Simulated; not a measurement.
# AgBr6LiRb2, r2SCAN: a self-consistent calculation at fixed positions

Program: an electronic-structure code (development build), plane waves with its own PAW datasets. The cell is a known structure type with other elements put in, at an estimated volume. It was generated, and needn't be a real material.

## Input

Lengths are in Å, energies in eV and positions fractional. Keys for the starting density, mixing and convergence are left out.

```yaml
crystal:
  lattice:
    - [0.0, 7.692154, 0.0]
    - [7.692154, 0.0, 0.0]
    - [3.846077, 3.846077, -5.511095]
  atoms:
    - { symbol: Ag, position: [0.0, 0.0, 0.0] }
    - { symbol: Br, position: [0.2501, 0.2501, 0.4998] }
    - { symbol: Br, position: [0.7499, 0.7499, 0.5002] }
    - { symbol: Li, position: [0.5, 0.5, 0.0] }
    - { symbol: Br, position: [0.2507, 0.2507, 0.0] }
    - { symbol: Br, position: [0.2507, 0.7493, 0.0] }
    - { symbol: Br, position: [0.7493, 0.7493, 0.0] }
    - { symbol: Br, position: [0.7493, 0.2507, 0.0] }
    - { symbol: Rb, position: [0.75, 0.25, 0.5] }
    - { symbol: Rb, position: [0.25, 0.75, 0.5] }
kpoints:
  mp_grid: { grid: [3, 3, 3], shift: [0.0, 0.0, 0.0] }
magnetization:
  spin_polarized: false
scf:
  occupations: { method: fermi_dirac, width: 0.0264 }
  lower_state_search: "off"
hamiltonian:
  pseudopotentials: { kind: paw }
  xc: r2scan
basis:
  ecutwfc: 500
```

## Result

- Free energy: -31134.1063 eV per cell, -3113.4106 eV per atom (its zero depends on the PAW datasets)
- Energy extrapolated to zero smearing: -31134.0893 eV per cell
- Valence electrons: 82
- k-points at the start of the run: 6
- Spin: not polarised

Electrons near each atom are the smooth valence density's integral over a sphere (radii in Å: Ag 1.40, Br 1.40, Li 1.40, Rb 1.40). The spheres may overlap, only waves up to 11 Å⁻¹ are summed, and the values aren't ionic charges.

| Atom | Electrons |
|---|---|
| Ag 1 | 17.84 |
| Br 2 | 6.03 |
| Br 3 | 6.03 |
| Li 4 | 2.51 |
| Br 5 | 6.03 |
| Br 6 | 6.03 |
| Br 7 | 6.03 |
| Br 8 | 6.03 |
| Rb 9 | 7.42 |
| Rb 10 | 7.42 |

Long-wave Fourier components of the smooth valence density, as its integral over the cell times exp(-iG·r), in electrons:

| h k l | d, Å | Re | Im |
|---|---|---|---|
| 0 1 0 | 6.308 | 14.4 | 0.00 |
| 1 0 0 | 6.308 | 14.4 | 0.00 |
| 0 1 1 | 6.308 | 14.4 | 0.00 |
| 1 0 1 | 6.308 | 14.4 | 0.00 |
| 0 0 1 | 5.511 | 16.1 | 0.00 |
| 1 1 1 | 5.439 | 16.1 | 0.00 |
| 1 -1 0 | 5.439 | 16.1 | 0.00 |
| 1 1 0 | 3.871 | 18.9 | 0.00 |
| 1 1 2 | 3.871 | 18.9 | 0.00 |
| 1 -1 1 | 3.871 | 18.9 | 0.00 |
| 1 -1 -1 | 3.871 | 18.9 | 0.00 |
| 0 2 1 | 3.846 | 18.9 | 0.00 |
| 2 0 1 | 3.846 | 18.9 | 0.00 |
| 0 1 2 | 3.315 | 11.5 | 0.00 |

This state isn't known to be the ground state.
